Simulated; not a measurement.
# Au4Lu3, a composed functional: a self-consistent calculation at fixed positions

Program: an electronic-structure code (development build), plane waves with its own PAW datasets. The cell is a crystal's, with a point defect. It was generated, and needn't be a real material.

## Input

Lengths are in Å, energies in eV and positions fractional. Keys for the starting density, mixing and convergence are left out.

```yaml
crystal:
  lattice:
    - [3.401603, 3.508133, -3.411669]
    - [-3.508565, 3.745794, 3.542368]
    - [3.593909, 0.011868, 3.615844]
  atoms:
    - { symbol: Au, position: [0.000899, 0.026798, 0.000786] }
    - { symbol: Au, position: [0.55931, 0.552687, 0.05453] }
    - { symbol: Au, position: [0.749818, 0.269969, 0.561442] }
    - { symbol: Au, position: [0.281957, 0.736017, 0.478825] }
    - { symbol: Lu, position: [0.274788, 0.251364, 0.540692] }
    - { symbol: Lu, position: [0.504783, 0.012822, 0.979089] }
    - { symbol: Lu, position: [0.001858, 0.533779, 0.026328] }
kpoints:
  mp_grid: { grid: [2, 2, 3], shift: [0, 0, 0] }
magnetization:
  spin_polarized: false
scf:
  occupations: { method: gaussian, width: 0.0153 }
hamiltonian:
  pseudopotentials: { kind: paw }
  xc:
    exchange: pbe
    correlation: pbe
    exx: [{ coeff: 0.154, omega: 1.14 }, { coeff: 0.067 }]
basis:
  ecutwfc: 420
```

## Result

The hybrid ran on the mesh above. Its free energy and density were then corrected to a 3×3×4 mesh, by adding the change that a PBE run showed between the two meshes.

- Free energy: -96798.9097 eV per cell, -13828.4157 eV per atom (its zero depends on the PAW datasets)
- Valence electrons: 151
- k-points at the start of the run: 8
- Spin: not polarised

Electrons near each atom are the smooth valence density's integral over a sphere (radii in Å: Au 1.40, Lu 1.40). The spheres may overlap, only waves up to 11 Å⁻¹ are summed, and the values aren't ionic charges.

| Atom | Electrons |
|---|---|
| Au 1 | 17.84 |
| Au 2 | 17.83 |
| Au 3 | 17.86 |
| Au 4 | 17.81 |
| Lu 5 | 22.76 |
| Lu 6 | 22.81 |
| Lu 7 | 22.79 |

Long-wave Fourier components of the smooth valence density, as its integral over the cell times exp(-iG·r), in electrons:

| h k l | d, Å | Re | Im |
|---|---|---|---|
| 0 1 0 | 5.963 | -2.64 | -16.6 |
| 1 0 0 | 5.699 | -5.60 | -15.0 |
| 0 0 1 | 5.098 | 21.9 | 3.18 |
| 1 -1 0 | 4.898 | -20.3 | -4.03 |
| 0 1 1 | 3.889 | 19.3 | 31.7 |
| 0 1 -1 | 3.861 | -9.65 | 12.6 |
| 1 0 -1 | 3.800 | 7.99 | 25.8 |
| 1 0 1 | 3.799 | 6.58 | 22.2 |
| 1 1 0 | 3.624 | -5.20 | -4.94 |
| 1 -1 -1 | 3.542 | -4.94 | 0.06 |
| 1 -1 1 | 3.521 | -2.58 | -5.11 |
| 1 -2 0 | 3.031 | 8.21 | 21.7 |
| 0 2 0 | 2.981 | 12.7 | -19.6 |
| 1 1 1 | 2.960 | -21.6 | -7.65 |

This state isn't known to be the ground state.
